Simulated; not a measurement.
# Ba2Cu3Br2O10ZrK2B2, PBE +U: a self-consistent calculation at fixed positions

Program: an electronic-structure code (development build), plane waves with its own PAW datasets. The cell is a stack of two films. It was generated, and needn't be a real material.

## Input

Lengths are in Å, energies in eV and positions fractional. Keys for the starting density, mixing and convergence are left out.

```yaml
crystal:
  lattice:
    - [5.421092, 0.065833, -0.00208]
    - [-1.506021, -9.983991, 0.10014]
    - [-0.002929, -0.077876, 7.754526]
  atoms:
    - { symbol: Ba, position: [0.387884, 0.874414, 0.408515] }
    - { symbol: Ba, position: [0.089588, 0.262833, 0.297991] }
    - { symbol: Cu, position: [0.255007, 0.567083, 0.349655], spin: 1.0 }
    - { symbol: Cu, position: [0.639562, 0.382085, 0.057132], spin: 1.0 }
    - { symbol: Cu, position: [0.724305, 0.570391, 0.348596], spin: 1.0 }
    - { symbol: Br, position: [0.922748, 0.972443, 0.201779] }
    - { symbol: Br, position: [0.540701, 0.157166, 0.481741] }
    - { symbol: O, position: [0.030997, 0.660347, 0.494716] }
    - { symbol: O, position: [0.944948, 0.472795, 0.202363] }
    - { symbol: O, position: [0.437725, 0.475286, 0.189468] }
    - { symbol: O, position: [0.545392, 0.665038, 0.494008] }
    - { symbol: Zr, position: [0.051863, 0.41995, 0.829604] }
    - { symbol: K, position: [0.551649, 0.72931, 0.778103] }
    - { symbol: K, position: [0.551217, 0.111808, 0.898486] }
    - { symbol: B, position: [0.04556, 0.062791, 0.696104] }
    - { symbol: B, position: [0.533072, 0.390729, 0.63588] }
    - { symbol: O, position: [0.812176, 0.002175, 0.64257] }
    - { symbol: O, position: [0.058561, 0.176569, 0.818383] }
    - { symbol: O, position: [0.26947, 0.004663, 0.652418] }
    - { symbol: O, position: [0.036748, 0.666609, 0.874795] }
    - { symbol: O, position: [0.768823, 0.453193, 0.664322] }
    - { symbol: O, position: [0.336679, 0.457356, 0.673721] }
kpoints:
  mp_grid: { grid: [4, 2, 3], shift: [0.0, 0.5, 0.0] }
magnetization:
  spin_polarized: true
scf:
  occupations: { method: fermi_dirac }
hamiltonian:
  pseudopotentials: { kind: paw }
  xc: pbe
  hubbard:
    sites: [{ species: Cu, l: d, u_eff: 4.67 }]
    projectors: all-electron-ortho-atomic
basis:
  ecutwfc: 420
```

## Result

- Free energy: -50585.8154 eV per cell, -2299.3552 eV per atom (its zero depends on the PAW datasets)
- Energy extrapolated to zero smearing: -50585.7131 eV per cell
- Valence electrons: 187
- k-points at the start of the run: 12
- Spin: collinear
- Total spin moment of the cell: about -0.5 μB

Electrons near each atom are the smooth valence density's integral over a sphere (radii in Å: Ba 1.40, Cu 1.40, Br 1.40, O 0.95, Zr 1.40, K 1.40, B 1.15). The spheres may overlap, only waves up to 11 Å⁻¹ are summed, and the values aren't ionic charges. The spin moments are the program's own, from other spheres that don't overlap.

| Atom | Electrons | Spin moment, μB |
|---|---|---|
| Ba 1 | 7.46 | 0.00 |
| Ba 2 | 7.42 | 0.00 |
| Cu 3 | 18.85 | 0.25 |
| Cu 4 | 18.70 | -0.01 |
| Cu 5 | 18.83 | 0.46 |
| Br 6 | 6.13 | 0.00 |
| Br 7 | 6.10 | -0.07 |
| O 8 | 5.44 | 0.09 |
| O 9 | 5.55 | -0.01 |
| O 10 | 5.61 | 0.04 |
| O 11 | 5.61 | 0.15 |
| Zr 12 | 9.93 | 0.02 |
| K 13 | 7.88 | 0.00 |
| K 14 | 7.88 | -0.01 |
| B 15 | 4.52 | 0.00 |
| B 16 | 4.22 | 0.00 |
| O 17 | 5.74 | -0.10 |
| O 18 | 5.67 | -0.01 |
| O 19 | 5.73 | -0.15 |
| O 20 | 5.29 | -0.78 |
| O 21 | 5.83 | -0.01 |
| O 22 | 5.86 | -0.01 |

Long-wave Fourier components of the smooth valence density, as its integral over the cell times exp(-iG·r), in electrons:

| h k l | d, Å | Re | Im |
|---|---|---|---|
| 0 1 0 | 9.963 | -53.0 | -4.33 |
| 0 0 1 | 7.753 | -21.3 | -11.0 |
| 0 1 1 | 6.179 | 9.40 | 1.17 |
| 0 1 -1 | 6.060 | -6.81 | -56.9 |
| 1 0 0 | 5.351 | -8.93 | 7.99 |
| 1 -1 0 | 5.066 | -2.11 | -4.02 |
| 0 2 0 | 4.982 | 40.4 | -15.3 |
| 1 1 0 | 4.426 | 10.1 | -9.51 |
| 1 0 1 | 4.409 | 6.67 | 18.4 |
| 1 0 -1 | 4.399 | 0.20 | 8.59 |
| 1 -1 -1 | 4.257 | 1.27 | -7.72 |
| 0 2 1 | 4.230 | -15.4 | 14.8 |
| 1 -1 1 | 4.226 | -10.3 | -16.9 |
| 0 2 -1 | 4.154 | -6.33 | 43.9 |

This state isn't known to be the ground state.
